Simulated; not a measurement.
# Al2Sb2Ca2IP, r2SCAN: a self-consistent calculation at fixed positions

Program: an electronic-structure code (development build), plane waves with its own PAW datasets. The cell is a stack of two films. It was generated, and needn't be a real material.

## Input

Lengths are in Å, energies in eV and positions fractional. Keys for the starting density, mixing and convergence are left out.

```yaml
crystal:
  lattice:
    - [4.378108, -0.031334, 0.049336]
    - [-2.21619, 3.808816, -0.066315]
    - [0.177585, -0.173098, 15.747406]
  atoms:
    - { symbol: Al, position: [0.065821, 0.564566, 0.088735] }
    - { symbol: Al, position: [0.407613, 0.293788, 0.313267] }
    - { symbol: Sb, position: [0.388202, 0.263091, 0.144693] }
    - { symbol: Sb, position: [0.726775, 0.903016, 0.37249] }
    - { symbol: Ca, position: [0.649064, 0.862207, 0.889454] }
    - { symbol: Ca, position: [0.306176, 0.161042, 0.706873] }
    - { symbol: I, position: [0.645486, 0.832009, 0.568288] }
    - { symbol: P, position: [0.988428, 0.510612, 0.805323] }
kpoints:
  mp_grid: { grid: [5, 5, 2], shift: [0.5, 0.0, 0.0] }
magnetization:
  spin_polarized: false
scf:
  occupations: { method: fermi_dirac }
  lower_state_search: "off"
hamiltonian:
  pseudopotentials: { kind: paw }
  xc: r2scan
basis:
  ecutwfc: 500
```

## Result

- Free energy: -26014.2141 eV per cell, -3251.7768 eV per atom (its zero depends on the PAW datasets)
- Energy extrapolated to zero smearing: -26014.1706 eV per cell
- Valence electrons: 78
- k-points at the start of the run: 26
- Spin: not polarised

Electrons near each atom are the smooth valence density's integral over a sphere (radii in Å: Al 1.40, Sb 1.40, Ca 1.40, I 1.40, P 1.39). The spheres may overlap, only waves up to 11 Å⁻¹ are summed, and the values aren't ionic charges.

| Atom | Electrons |
|---|---|
| Al 1 | 1.94 |
| Al 2 | 2.05 |
| Sb 3 | 13.25 |
| Sb 4 | 13.17 |
| Ca 5 | 8.39 |
| Ca 6 | 8.35 |
| I 7 | 15.11 |
| P 8 | 4.50 |

Long-wave Fourier components of the smooth valence density, as its integral over the cell times exp(-iG·r), in electrons:

| h k l | d, Å | Re | Im |
|---|---|---|---|
| 0 0 1 | 15.742 | -8.54 | 0.87 |
| 0 0 2 | 7.871 | -3.68 | -4.79 |
| 0 0 3 | 5.247 | -6.28 | -1.28 |
| 0 0 4 | 3.935 | -25.4 | -4.54 |
| 1 -1 0 | 3.814 | 19.3 | 13.2 |
| 0 1 0 | 3.792 | 17.4 | 5.06 |
| 1 0 0 | 3.768 | -20.1 | 11.4 |
| 1 -1 1 | 3.733 | -7.94 | -19.8 |
| 0 1 -1 | 3.705 | -4.19 | -15.0 |
| 1 -1 -1 | 3.681 | -1.80 | -9.40 |
| 1 0 1 | 3.672 | 2.20 | -11.6 |
| 0 1 1 | 3.669 | -17.8 | -12.7 |
| 1 0 -1 | 3.658 | 2.50 | -16.6 |
| 1 -1 2 | 3.474 | -16.6 | 7.37 |

This state isn't known to be the ground state.
